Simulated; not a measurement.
# HgO3H3, r2SCAN: a self-consistent calculation at fixed positions

Program: an electronic-structure code (development build), plane waves with its own PAW datasets. The system is an isolated atom, molecule or cluster in a periodic box.

## Input

Lengths are in Å, energies in eV and positions fractional. Keys for the starting density, mixing and convergence are left out.

```yaml
crystal:
  lattice:
    - [10.380896, 0.0, 0.0]
    - [0.0, 11.136022, 0.0]
    - [0.0, 0.0, 11.275512]
  atoms:
    - { symbol: Hg, position: [0.390975916, 0.56366421, 0.543999827], spin: 1.0 }
    - { symbol: O, position: [0.434339838, 0.605946769, 0.375571317] }
    - { symbol: H, position: [0.518450919, 0.584407508, 0.353369965] }
    - { symbol: O, position: [0.526057707, 0.63990372, 0.646630035] }
    - { symbol: H, position: [0.609024084, 0.616216704, 0.628373482] }
    - { symbol: O, position: [0.420420707, 0.3889089, 0.557091816] }
    - { symbol: H, position: [0.50714688, 0.36009628, 0.536448068] }
kpoints:
  mp_grid: { grid: [1, 1, 1], shift: [0.0, 0.0, 0.0] }
magnetization:
  spin_polarized: true
scf:
  occupations: { method: fermi_dirac }
hamiltonian:
  pseudopotentials: { kind: paw }
  xc: r2scan
basis:
  ecutwfc: 500
```

## Result

- Free energy: -15573.9964 eV per cell, -2224.8566 eV per atom (its zero depends on the PAW datasets)
- Energy extrapolated to zero smearing: -15573.9423 eV per cell
- Valence electrons: 41
- k-points at the start of the run: 1
- Spin: collinear
- Total spin moment of the cell: about 1.0 μB

Electrons near each atom are the smooth valence density's integral over a sphere (radii in Å: Hg 1.40, O 0.95, H 0.66). The spheres may overlap, only waves up to 11 Å⁻¹ are summed, and the values aren't ionic charges. The spin moments are the program's own, from other spheres that don't overlap.

| Atom | Electrons | Spin moment, μB |
|---|---|---|
| Hg 1 | 18.85 | 0.14 |
| O 2 | 5.81 | 0.09 |
| H 3 | 1.13 | 0.00 |
| O 4 | 5.83 | 0.08 |
| H 5 | 1.17 | 0.00 |
| O 6 | 5.77 | 0.13 |
| H 7 | 1.01 | 0.00 |

Long-wave Fourier components of the smooth valence density, as its integral over the cell times exp(-iG·r), in electrons:

| h k l | d, Å | Re | Im |
|---|---|---|---|
| 0 0 1 | 11.275 | -33.7 | 7.97 |
| 0 1 0 | 11.136 | -32.6 | 12.3 |
| 1 0 0 | 10.381 | -33.9 | -15.7 |
| 0 1 1 | 7.923 | 25.7 | -14.5 |
| 0 1 -1 | 7.923 | 28.8 | -2.75 |
| 1 0 1 | 7.637 | 28.8 | 7.84 |
| 1 0 -1 | 7.637 | 26.2 | 21.0 |
| 1 1 0 | 7.593 | 29.5 | 3.27 |
| 1 -1 0 | 7.593 | 23.7 | 23.9 |
| 1 1 1 | 6.298 | -24.8 | -2.07 |
| 1 1 -1 | 6.298 | -24.6 | -8.79 |
| 1 -1 1 | 6.298 | -22.1 | -13.4 |
| 1 -1 -1 | 6.298 | -16.4 | -25.4 |
| 0 0 2 | 5.638 | 17.5 | -12.7 |

This state isn't known to be the ground state.
